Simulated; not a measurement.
# Pd3Sc, PBEsol: a self-consistent calculation at fixed positions

Program: an electronic-structure code (development build), plane waves with its own PAW datasets. The cell is strained, with displaced atoms. It was generated, and needn't be a real material.

## Input

Lengths are in Å, energies in eV and positions fractional. Keys for the starting density, mixing and convergence are left out.

```yaml
crystal:
  lattice:
    - [3.999264, -0.00903, 0.02568]
    - [-0.00903, 4.07122, 0.064348]
    - [0.02568, 0.064348, 4.082503]
  atoms:
    - { symbol: Pd, position: [0.023509, 0.533948, 0.517097], spin: 1, spin_axis: [1.0, 0.0, 0.0] }
    - { symbol: Pd, position: [0.480851, 0.959249, 0.503949], spin: 1, spin_axis: [1.0, 0.0, 0.0] }
    - { symbol: Pd, position: [0.537085, 0.500961, 0.973162], spin: 1, spin_axis: [1.0, 0.0, 0.0] }
    - { symbol: Sc, position: [0.977104, 0.984951, 0.024715] }
kpoints:
  mp_grid: { grid: [5, 5, 5], shift: [0.0, 0.5, 0.5] }
magnetization:
  noncollinear: true
  spin_orbit: false
  spin_spiral: { q: [0.0, 0.0, 0.5] }
scf:
  occupations: { method: cold, width: 0.033 }
hamiltonian:
  pseudopotentials: { kind: paw }
  xc: pbesol
basis:
  ecutwfc: 420
```

## Result

- Free energy: -22834.0905 eV per cell, -5708.5226 eV per atom (its zero depends on the PAW datasets)
- Energy extrapolated to zero smearing: -22834.0906 eV per cell
- Valence electrons: 65
- k-points at the start of the run: 63
- Spin: spinor wavefunctions, with every site's spin moment under 0.01 μB

Electrons near each atom are the smooth valence density's integral over a sphere (radii in Å: Pd 1.40, Sc 1.40). The spheres may overlap, only waves up to 11 Å⁻¹ are summed, and the values aren't ionic charges.

| Atom | Electrons |
|---|---|
| Pd 1 | 17.38 |
| Pd 2 | 17.38 |
| Pd 3 | 17.35 |
| Sc 4 | 9.63 |

Long-wave Fourier components of the smooth valence density, as its integral over the cell times exp(-iG·r), in electrons:

| h k l | d, Å | Re | Im |
|---|---|---|---|
| 0 0 1 | 4.081 | -6.49 | 3.00 |
| 0 1 0 | 4.070 | -6.45 | 7.39 |
| 1 0 0 | 3.999 | -6.00 | 0.64 |
| 0 1 1 | 2.928 | -5.40 | -8.42 |
| 1 0 1 | 2.875 | -4.85 | 4.59 |
| 1 -1 0 | 2.859 | -5.33 | -1.48 |
| 1 1 0 | 2.846 | -4.15 | -1.36 |
| 1 0 -1 | 2.838 | -4.63 | 8.18 |
| 0 1 -1 | 2.837 | -4.79 | -0.83 |
| 1 1 1 | 2.369 | 31.1 | -1.24 |
| 1 -1 -1 | 2.356 | 31.5 | -1.96 |
| 1 -1 1 | 2.327 | 31.8 | -2.86 |
| 1 1 -1 | 2.301 | 29.4 | -0.46 |
| 0 0 2 | 2.040 | 26.2 | -0.74 |

This state isn't known to be the ground state.
